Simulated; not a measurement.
# Pr2Li2, a composed functional: a self-consistent calculation at fixed positions

Program: an electronic-structure code (development build), plane waves with its own PAW datasets. The cell is a known structure type with other elements put in, at an estimated volume. It was generated, and needn't be a real material.

## Input

Lengths are in Å, energies in eV and positions fractional. Keys for the starting density, mixing and convergence are left out.

```yaml
crystal:
  lattice:
    - [0.0, 3.603197, 3.603197]
    - [3.603197, 0.0, 3.603197]
    - [3.603197, 3.603197, 0.0]
  atoms:
    - { symbol: Pr, position: [0.0, 0.0, 0.0] }
    - { symbol: Pr, position: [0.25, 0.25, 0.25] }
    - { symbol: Li, position: [0.5, 0.5, 0.5] }
    - { symbol: Li, position: [0.75, 0.75, 0.75] }
kpoints:
  mp_grid: { grid: [4, 4, 4], shift: [0.0, 0.0, 0.0] }
magnetization:
  spin_polarized: false
scf:
  occupations: { method: fermi_dirac }
  lower_state_search: "off"
hamiltonian:
  pseudopotentials: { kind: paw }
  xc: { exchange: rpw86, correlation: none }
basis:
  ecutwfc: 420
```

## Result

- Free energy: -14213.7208 eV per cell, -3553.4302 eV per atom (its zero depends on the PAW datasets)
- Energy extrapolated to zero smearing: -14213.3642 eV per cell
- Valence electrons: 32
- k-points at the start of the run: 8
- Spin: not polarised

Electrons near each atom are the smooth valence density's integral over a sphere (radii in Å: Pr 1.40, Li 1.40). The spheres may overlap, only waves up to 11 Å⁻¹ are summed, and the values aren't ionic charges.

| Atom | Electrons |
|---|---|
| Pr 1 | 10.61 |
| Pr 2 | 10.61 |
| Li 3 | 2.74 |
| Li 4 | 2.74 |

Long-wave Fourier components of the smooth valence density, as its integral over the cell times exp(-iG·r), in electrons:

| h k l | d, Å | Re | Im |
|---|---|---|---|
| 0 1 0 | 4.161 | 5.79 | -5.79 |
| 1 0 0 | 4.161 | 5.79 | -5.79 |
| 0 0 1 | 4.161 | 5.79 | -5.79 |
| 1 1 1 | 4.161 | 5.79 | 5.79 |
| 0 1 -1 | 2.548 | 11.9 | 0.00 |
| 1 0 -1 | 2.548 | 11.9 | 0.00 |
| 1 2 1 | 2.548 | 11.9 | 0.00 |
| 1 -1 0 | 2.548 | 11.9 | 0.00 |
| 2 1 1 | 2.548 | 11.9 | 0.00 |
| 1 1 2 | 2.548 | 11.9 | 0.00 |
| 0 2 1 | 2.173 | 1.49 | 1.49 |
| 2 0 1 | 2.173 | 1.49 | 1.49 |
| 1 1 -1 | 2.173 | 1.49 | -1.49 |
| 1 2 0 | 2.173 | 1.49 | 1.49 |

This state isn't known to be the ground state.
